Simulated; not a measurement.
# F6TiRb2K, PBE: a self-consistent calculation at fixed positions

Program: an electronic-structure code (development build), plane waves with its own PAW datasets. The cell is strained, with displaced atoms. It was generated, and needn't be a real material.

## Input

Lengths are in Å, energies in eV and positions fractional. Keys for the starting density, mixing and convergence are left out.

```yaml
crystal:
  lattice:
    - [-0.041012, 4.42017, 4.461969]
    - [4.476946, -0.035321, 4.456278]
    - [4.491164, 4.428698, -0.04954]
  atoms:
    - { symbol: F, position: [0.751032, 0.242067, 0.226198] }
    - { symbol: F, position: [0.222689, 0.760467, 0.235355] }
    - { symbol: F, position: [0.24212, 0.778346, 0.778325] }
    - { symbol: F, position: [0.789129, 0.219392, 0.762704] }
    - { symbol: F, position: [0.239635, 0.230524, 0.775396] }
    - { symbol: F, position: [0.806768, 0.783105, 0.206965] }
    - { symbol: Ti, position: [0.969453, 0.013655, 0.996172] }
    - { symbol: Rb, position: [0.25933, 0.249735, 0.246564] }
    - { symbol: Rb, position: [0.751622, 0.73285, 0.767603] }
    - { symbol: K, position: [0.490026, 0.52234, 0.49765] }
kpoints:
  mp_grid: { grid: [4, 4, 4], shift: [0.5, 0.5, 0.0] }
magnetization:
  spin_polarized: false
scf:
  occupations: { method: fermi_dirac }
  lower_state_search: "off"
hamiltonian:
  pseudopotentials: { kind: paw }
  xc: pbe
basis:
  ecutwfc: 420
```

## Result

- Free energy: -15435.1504 eV per cell, -1543.5150 eV per atom (its zero depends on the PAW datasets)
- Energy extrapolated to zero smearing: -15435.0207 eV per cell
- Valence electrons: 81
- k-points at the start of the run: 32
- Spin: not polarised

Electrons near each atom are the smooth valence density's integral over a sphere (radii in Å: F 0.96, Ti 1.40, Rb 1.40, K 1.40). The spheres may overlap, only waves up to 11 Å⁻¹ are summed, and the values aren't ionic charges.

| Atom | Electrons |
|---|---|
| F 1 | 6.70 |
| F 2 | 6.69 |
| F 3 | 6.70 |
| F 4 | 6.75 |
| F 5 | 6.69 |
| F 6 | 6.77 |
| Ti 7 | 11.75 |
| Rb 8 | 7.45 |
| Rb 9 | 7.44 |
| K 10 | 7.98 |

Long-wave Fourier components of the smooth valence density, as the integral over the cell of the density times exp(-iG·r), in electrons:

| h k l | d, Å | Re | Im |
|---|---|---|---|
| 0 0 1 | 5.197 | 9.46 | 0.23 |
| 1 0 0 | 5.183 | 7.82 | 0.71 |
| 0 1 0 | 5.175 | 7.18 | 0.05 |
| 1 1 1 | 5.121 | 10.1 | 1.11 |
| 0 1 1 | 4.504 | 16.8 | 0.50 |
| 1 1 0 | 4.484 | 17.5 | 2.21 |
| 1 0 1 | 4.442 | 16.7 | 2.70 |
| 1 0 -1 | 3.197 | 11.7 | 2.79 |
| 1 -1 0 | 3.172 | 10.7 | 1.27 |
| 0 1 -1 | 3.171 | 11.3 | -0.95 |
| 1 2 1 | 3.158 | 11.7 | 3.78 |
| 1 1 2 | 3.153 | 11.5 | -0.29 |
| 2 1 1 | 3.140 | 11.5 | 4.39 |
| 1 -1 -1 | 2.723 | 4.30 | -0.21 |

This state isn't known to be the ground state.
